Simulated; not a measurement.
# P2Ni2Y, r2SCANh: a self-consistent calculation at fixed positions

Program: an electronic-structure code (development build), plane waves with its own PAW datasets. The cell is strained, with displaced atoms. It was generated, and needn't be a real material.

## Input

Lengths are in Å, energies in eV and positions fractional. Keys for the starting density, mixing and convergence are left out.

```yaml
crystal:
  lattice:
    - [-0.056882, 3.749969, -0.038927]
    - [3.677374, -0.056882, -0.042163]
    - [1.861226, 1.893611, -4.606103]
  atoms:
    - { symbol: P, position: [0.36446, 0.374927, 0.258012] }
    - { symbol: P, position: [0.622373, 0.617455, 0.747004] }
    - { symbol: Ni, position: [0.745796, 0.245635, 0.498911] }
    - { symbol: Ni, position: [0.257679, 0.73612, 0.497036] }
    - { symbol: "Y", position: [0.999408, 0.998099, 0.003936] }
kpoints:
  mp_grid: { grid: [3, 3, 3], shift: [0, 0, 0] }
magnetization:
  spin_polarized: false
scf:
  occupations: { method: fermi_dirac, width: 0.0854 }
hamiltonian:
  pseudopotentials: { kind: paw }
  xc: r2scanh
basis:
  ecutwfc: 500
```

## Result

The hybrid ran on the mesh above. Its free energy and density were then corrected to a 5×5×4 mesh, by adding the change that an r2SCAN run showed between the two meshes.

- Free energy: -17070.8168 eV per cell, -3414.1634 eV per atom (its zero depends on the PAW datasets)
- Valence electrons: 57
- k-points at the start of the run: 14
- Spin: not polarised

Electrons near each atom are the smooth valence density's integral over a sphere (radii in Å: P 1.39, Ni 1.38, Y 1.40). The spheres may overlap, only waves up to 11 Å⁻¹ are summed, and the values aren't ionic charges.

| Atom | Electrons |
|---|---|
| P 1 | 5.57 |
| P 2 | 5.48 |
| Ni 3 | 18.74 |
| Ni 4 | 18.75 |
| Y 5 | 9.10 |

Long-wave Fourier components of the smooth valence density, as the integral over the cell of the density times exp(-iG·r), in electrons:

| h k l | d, Å | Re | Im |
|---|---|---|---|
| 0 0 1 | 4.564 | -24.2 | -0.60 |
| 1 0 1 | 3.493 | 3.82 | -0.22 |
| 1 0 0 | 3.442 | 1.85 | -0.10 |
| 0 1 1 | 3.437 | 4.10 | -0.03 |
| 0 1 0 | 3.382 | 1.90 | -0.06 |
| 1 -1 0 | 2.666 | -18.5 | 1.79 |
| 1 1 1 | 2.584 | -18.6 | -1.42 |
| 1 0 2 | 2.387 | 4.62 | -0.17 |
| 0 1 2 | 2.371 | 4.21 | -0.24 |
| 1 0 -1 | 2.338 | 6.01 | 0.16 |
| 0 1 -1 | 2.318 | 5.37 | 0.20 |
| 1 -1 -1 | 2.304 | 26.8 | -1.86 |
| 1 -1 1 | 2.300 | 27.0 | -1.43 |
| 0 0 2 | 2.282 | 25.2 | 0.48 |

This state isn't known to be the ground state. Spin polarisation was switched off, and a magnetic state may lie much lower.
